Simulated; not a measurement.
# Fe2As2Mn2, r2SCAN: a self-consistent calculation at fixed positions

Program: an electronic-structure code (development build), plane waves with its own PAW datasets. The cell is strained, with displaced atoms. It was generated, and needn't be a real material.

## Input

Lengths are in Å, energies in eV and positions fractional. Keys for the starting density, mixing and convergence are left out.

```yaml
crystal:
  lattice:
    - [3.830864, -0.011185, -0.031611]
    - [-0.011185, 3.81613, -0.002655]
    - [-0.050628, -0.004253, 6.060761]
  atoms:
    - { symbol: Fe, position: [0.005833, 0.993853, 0.964362] }
    - { symbol: Fe, position: [0.52436, 0.409268, 0.958894] }
    - { symbol: As, position: [0.98204, 0.427507, 0.725424] }
    - { symbol: As, position: [0.450446, 0.010428, 0.282818] }
    - { symbol: Mn, position: [0.027947, 0.425274, 0.306786] }
    - { symbol: Mn, position: [0.502119, 0.019469, 0.63961] }
kpoints:
  mp_grid: { grid: [5, 5, 3], shift: [0.5, 0.0, 0.5] }
magnetization:
  spin_polarized: false
scf:
  occupations: { method: fermi_dirac, width: 0.0214 }
  lower_state_search: "off"
hamiltonian:
  pseudopotentials: { kind: paw }
  xc: r2scan
basis:
  ecutwfc: 500
```

## Result

- Free energy: -26503.6718 eV per cell, -4417.2786 eV per atom (its zero depends on the PAW datasets)
- Energy extrapolated to zero smearing: -26503.6632 eV per cell
- Valence electrons: 92
- k-points at the start of the run: 38
- Spin: not polarised

Electrons near each atom are the smooth valence density's integral over a sphere (radii in Å: Fe 1.40, As 1.40, Mn 1.40). The spheres may overlap, only waves up to 11 Å⁻¹ are summed, and the values aren't ionic charges.

| Atom | Electrons |
|---|---|
| Fe 1 | 15.94 |
| Fe 2 | 15.95 |
| As 3 | 14.58 |
| As 4 | 14.50 |
| Mn 5 | 14.44 |
| Mn 6 | 14.69 |

Long-wave Fourier components of the smooth valence density, as the integral over the cell of the density times exp(-iG·r), in electrons:

| h k l | d, Å | Re | Im |
|---|---|---|---|
| 0 0 1 | 6.060 | 10.2 | 4.83 |
| 1 0 0 | 3.830 | 0.42 | -2.66 |
| 0 1 0 | 3.816 | 4.43 | -19.2 |
| 1 0 -1 | 3.262 | 10.6 | 1.04 |
| 0 1 -1 | 3.231 | -4.17 | -0.24 |
| 0 1 1 | 3.227 | -0.45 | -4.52 |
| 1 0 1 | 3.214 | -2.73 | 3.76 |
| 0 0 2 | 3.030 | -8.29 | 8.33 |
| 1 -1 0 | 2.711 | -16.2 | -3.43 |
| 1 1 0 | 2.696 | -15.3 | -4.44 |
| 1 -1 -1 | 2.485 | 26.6 | -12.1 |
| 1 1 -1 | 2.475 | 32.3 | -1.69 |
| 1 -1 1 | 2.465 | 30.0 | -4.46 |
| 1 1 1 | 2.451 | 28.2 | 12.0 |

This state isn't known to be the ground state. Spin polarisation was switched off, and a magnetic state may lie much lower.
